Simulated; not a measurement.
# Ni4Se6, PBE: a self-consistent calculation at fixed positions

Program: an electronic-structure code (development build), plane waves with its own PAW datasets. The cell is a known structure type with other elements put in, then strained and with its atoms displaced. It was generated, and needn't be a real material.

## Input

Lengths are in Å, energies in eV and positions fractional. Keys for the starting density, mixing and convergence are left out.

```yaml
crystal:
  lattice:
    - [6.157128, -0.033524, 0.149089]
    - [3.119845, -7.304116, 0.143596]
    - [1.435761, 0.03399, -4.387818]
  atoms:
    - { symbol: Ni, position: [0.123679, 0.746262, 0.004996] }
    - { symbol: Ni, position: [0.874963, 0.22295, 0.039677] }
    - { symbol: Ni, position: [0.503275, 0.505562, 0.512923] }
    - { symbol: Ni, position: [0.000512, 0.495332, 0.50014] }
    - { symbol: Se, position: [0.65929, 0.024674, 0.509294] }
    - { symbol: Se, position: [0.299994, 0.010473, 0.474442] }
    - { symbol: Se, position: [0.560452, 0.236259, 0.823519] }
    - { symbol: Se, position: [0.198947, 0.249446, 0.177804] }
    - { symbol: Se, position: [0.447332, 0.773266, 0.20489] }
    - { symbol: Se, position: [0.777034, 0.762119, 0.83588] }
kpoints:
  mp_grid: { grid: [4, 3, 4], shift: [0.0, 0.5, 0.0] }
magnetization:
  spin_polarized: false
scf:
  occupations: { method: fermi_dirac }
  lower_state_search: "off"
hamiltonian:
  pseudopotentials: { kind: paw }
  xc: pbe
basis:
  ecutwfc: 420
```

## Result

- Free energy: -56163.6603 eV per cell, -5616.3660 eV per atom (its zero depends on the PAW datasets)
- Energy extrapolated to zero smearing: -56163.5019 eV per cell
- Valence electrons: 168
- k-points at the start of the run: 26
- Spin: not polarised

Electrons near each atom are the smooth valence density's integral over a sphere (radii in Å: Ni 1.38, Se 1.40). The spheres may overlap, only waves up to 11 Å⁻¹ are summed, and the values aren't ionic charges.

| Atom | Electrons |
|---|---|
| Ni 1 | 17.21 |
| Ni 2 | 17.36 |
| Ni 3 | 17.27 |
| Ni 4 | 17.37 |
| Se 5 | 15.43 |
| Se 6 | 15.60 |
| Se 7 | 15.46 |
| Se 8 | 15.43 |
| Se 9 | 15.57 |
| Se 10 | 15.26 |

Long-wave Fourier components of the smooth valence density, as its integral over the cell times exp(-iG·r), in electrons:

| h k l | d, Å | Re | Im |
|---|---|---|---|
| 0 1 0 | 7.286 | 2.19 | -3.05 |
| 1 1 0 | 5.498 | -6.27 | -0.40 |
| 1 0 0 | 5.436 | -7.77 | 0.07 |
| 0 0 1 | 4.421 | -4.46 | -5.76 |
| 1 0 1 | 4.005 | -3.50 | -1.98 |
| 1 1 1 | 3.993 | -10.1 | 5.13 |
| 0 1 -1 | 3.811 | 11.5 | 5.23 |
| 1 2 0 | 3.780 | -9.53 | -2.63 |
| 0 1 1 | 3.749 | 7.05 | -0.93 |
| 1 -1 0 | 3.720 | -17.7 | 2.43 |
| 0 2 0 | 3.643 | -23.1 | -7.88 |
| 1 -1 1 | 3.169 | 21.8 | 6.20 |
| 1 2 1 | 3.150 | 11.7 | -6.95 |
| 1 1 -1 | 3.075 | 49.8 | 5.44 |

This state isn't known to be the ground state.
